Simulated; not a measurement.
# H2Se, ωPBEh: a self-consistent calculation at fixed positions

Program: an electronic-structure code (development build), plane waves with its own PAW datasets. The cell is a known structure type with other elements put in, at an estimated volume, with no exact symmetry. It was generated, and needn't be a real material.

## Input

Lengths are in Å, energies in eV and positions fractional. Keys for the starting density, mixing and convergence are left out.

```yaml
crystal:
  lattice:
    - [0.02612579, 2.82971734, 2.85334447]
    - [2.90442162, -0.07012325, 2.9495945]
    - [2.99365229, 3.01519704, -0.15935292]
  atoms:
    - { symbol: H, position: [0.146433, 0.330674, 0.271158] }
    - { symbol: H, position: [0.671531, 0.700554, 0.776918] }
    - { symbol: Se, position: [0.941246, 0.072895, 0.964207] }
kpoints:
  mp_grid: { grid: [3, 3, 3], shift: [0, 0, 0] }
magnetization:
  spin_polarized: false
scf:
  occupations: { method: fermi_dirac, width: 0.1411 }
hamiltonian:
  pseudopotentials: { kind: paw }
  xc: wpbeh
basis:
  ecutwfc: 420
```

## Result

The hybrid ran on the mesh above. Its free energy and density were then corrected to a 6×5×5 mesh, by adding the change that a PBE run showed between the two meshes.

- Free energy: -5497.9007 eV per cell, -1832.6336 eV per atom (its zero depends on the PAW datasets)
- Valence electrons: 18
- k-points at the start of the run: 14
- Spin: not polarised

Electrons near each atom are the smooth valence density's integral over a sphere (radii in Å: H 0.66, Se 1.40). The spheres may overlap, only waves up to 11 Å⁻¹ are summed, and the values aren't ionic charges.

| Atom | Electrons |
|---|---|
| H 1 | 0.38 |
| H 2 | 0.41 |
| Se 3 | 14.56 |

Long-wave Fourier components of the smooth valence density, as the integral over the cell of the density times exp(-iG·r), in electrons:

| h k l | d, Å | Re | Im |
|---|---|---|---|
| 0 0 1 | 3.581 | 11.6 | 2.68 |
| 0 1 0 | 3.440 | 10.0 | -5.17 |
| 1 1 1 | 3.336 | 11.7 | 1.65 |
| 1 0 0 | 3.295 | 10.7 | 4.16 |
| 1 1 0 | 2.972 | 9.78 | -1.50 |
| 1 0 1 | 2.948 | 7.86 | 5.58 |
| 0 1 1 | 2.934 | 9.38 | -2.25 |
| 0 1 -1 | 2.188 | 7.21 | -5.22 |
| 1 1 2 | 2.120 | 8.25 | 3.00 |
| 1 0 -1 | 2.108 | 8.50 | 1.63 |
| 1 2 1 | 2.069 | 8.05 | -2.35 |
| 1 -1 0 | 2.041 | 5.80 | 6.11 |
| 2 1 1 | 2.009 | 7.11 | 4.23 |
| 1 1 -1 | 1.849 | 6.67 | -2.30 |

This state isn't known to be the ground state.
